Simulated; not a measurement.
# W2Mg2H, PBEsol: a self-consistent calculation at fixed positions

Program: an electronic-structure code (development build), plane waves with its own PAW datasets. The cell is a crystal's, with a point defect. It was generated, and needn't be a real material.

## Input

Lengths are in Å, energies in eV and positions fractional. Keys for the starting density, mixing and convergence are left out.

```yaml
crystal:
  lattice:
    - [4.912326, 0.033092, 0.065576]
    - [0.040022, 5.94892, -0.070181]
    - [0.098684, -0.060804, 5.163427]
  atoms:
    - { symbol: W, position: [0.008323, 0.167102, 0.251108] }
    - { symbol: W, position: [0.973778, 0.799785, 0.774997] }
    - { symbol: Mg, position: [0.505985, 0.673448, 0.279675] }
    - { symbol: Mg, position: [0.477853, 0.3092, 0.747972] }
    - { symbol: H, position: [0.97588, 0.350286, 0.722652] }
kpoints:
  mp_grid: { grid: [4, 3, 4], shift: [0.0, 0.5, 0.5] }
magnetization:
  spin_polarized: false
scf:
  occupations: { method: gaussian, width: 0.0624 }
  lower_state_search: "off"
hamiltonian:
  pseudopotentials: { kind: paw }
  xc: pbesol
basis:
  ecutwfc: 420
```

## Result

- Free energy: -24339.2147 eV per cell, -4867.8429 eV per atom (its zero depends on the PAW datasets)
- Energy extrapolated to zero smearing: -24339.2065 eV per cell
- Valence electrons: 49
- k-points at the start of the run: 24
- Spin: not polarised

Electrons near each atom are the smooth valence density's integral over a sphere (radii in Å: W 1.40, Mg 1.40, H 0.66). The spheres may overlap, only waves up to 11 Å⁻¹ are summed, and the values aren't ionic charges.

| Atom | Electrons |
|---|---|
| W 1 | 11.71 |
| W 2 | 11.70 |
| Mg 3 | 8.57 |
| Mg 4 | 8.57 |
| H 5 | 0.49 |

Long-wave Fourier components of the smooth valence density, as its integral over the cell times exp(-iG·r), in electrons:

| h k l | d, Å | Re | Im |
|---|---|---|---|
| 0 1 0 | 5.947 | 1.65 | -0.10 |
| 0 0 1 | 5.160 | -0.17 | 0.83 |
| 1 0 0 | 4.910 | 5.37 | 0.47 |
| 0 1 -1 | 3.945 | 3.29 | 1.91 |
| 0 1 1 | 3.853 | -0.68 | -1.16 |
| 1 1 0 | 3.813 | 10.2 | 0.76 |
| 1 -1 0 | 3.760 | 16.1 | 0.05 |
| 1 0 1 | 3.617 | 2.04 | 0.59 |
| 1 0 -1 | 3.500 | 3.18 | -0.25 |
| 1 -1 1 | 3.099 | 24.3 | -3.33 |
| 1 1 1 | 3.081 | -26.7 | -1.51 |
| 1 1 -1 | 3.052 | 25.7 | 6.23 |
| 1 -1 -1 | 2.983 | -23.8 | -1.09 |
| 0 2 0 | 2.974 | -18.4 | -2.33 |

This state isn't known to be the ground state.
